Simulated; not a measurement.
# N4Th4, a composed functional: a self-consistent calculation at fixed positions

Program: an electronic-structure code (development build), plane waves with its own PAW datasets. The cell is a known structure type with other elements put in, at an estimated volume. It was generated, and needn't be a real material.

## Input

Lengths are in Å, energies in eV and positions fractional. Keys for the starting density, mixing and convergence are left out.

```yaml
crystal:
  lattice:
    - [0.0, 3.711204, 0.0]
    - [6.556175, -1.855602, 0.0]
    - [0.538113, 0.0, -6.527018]
  atoms:
    - { symbol: "N", position: [0.0221, 0.0442, 0.9167] }
    - { symbol: "N", position: [0.9779, 0.9558, 0.0833] }
    - { symbol: Th, position: [0.3559, 0.7118, 0.908] }
    - { symbol: Th, position: [0.6441, 0.2882, 0.092] }
    - { symbol: "N", position: [0.2441, 0.4882, 0.2514] }
    - { symbol: "N", position: [0.7559, 0.5118, 0.7486] }
    - { symbol: Th, position: [0.154, 0.308, 0.6074] }
    - { symbol: Th, position: [0.846, 0.692, 0.3926] }
kpoints:
  mp_grid: { grid: [3, 2, 2], shift: [0, 0, 0] }
magnetization:
  spin_polarized: false
scf:
  occupations: { method: fermi_dirac }
hamiltonian:
  pseudopotentials: { kind: paw }
  xc: { exchange: pbesol, correlation: pbesol, exx: { coeff: 0.125 } }
basis:
  ecutwfc: 420
```

## Result

The hybrid ran on the mesh above. Its free energy and density were then corrected to a 5×3×3 mesh, by adding the change that a PBEsol run showed between the two meshes.

- Free energy: -53844.2176 eV per cell, -6730.5272 eV per atom (its zero depends on the PAW datasets)
- Valence electrons: 68
- k-points at the start of the run: 8
- Spin: not polarised

Electrons near each atom are the smooth valence density's integral over a sphere (radii in Å: N 1.02, Th 1.40). The spheres may overlap, only waves up to 11 Å⁻¹ are summed, and the values aren't ionic charges.

| Atom | Electrons |
|---|---|
| N 1 | 5.56 |
| N 2 | 5.56 |
| Th 3 | 8.60 |
| Th 4 | 8.60 |
| N 5 | 4.88 |
| N 6 | 4.88 |
| Th 7 | 8.62 |
| Th 8 | 8.62 |

Long-wave Fourier components of the smooth valence density, as its integral over the cell times exp(-iG·r), in electrons:

| h k l | d, Å | Re | Im |
|---|---|---|---|
| 0 1 0 | 6.534 | -11.5 | 0.00 |
| 0 0 1 | 6.527 | 8.80 | 0.00 |
| 0 1 1 | 4.820 | 9.67 | 0.00 |
| 0 1 -1 | 4.439 | 6.64 | 0.00 |
| 1 0 0 | 3.570 | 7.08 | 0.00 |
| 1 -1 0 | 3.570 | 7.07 | 0.00 |
| 0 2 0 | 3.267 | -1.22 | 0.00 |
| 0 0 2 | 3.264 | 1.62 | 0.00 |
| 1 0 1 | 3.162 | -0.57 | 0.00 |
| 1 -1 -1 | 3.162 | -0.57 | 0.00 |
| 1 0 -1 | 3.103 | -2.99 | 0.00 |
| 1 -1 1 | 3.103 | -2.98 | 0.00 |
| 0 2 1 | 3.023 | 5.02 | 0.00 |
| 0 1 2 | 3.021 | -3.43 | 0.00 |

This state isn't known to be the ground state.
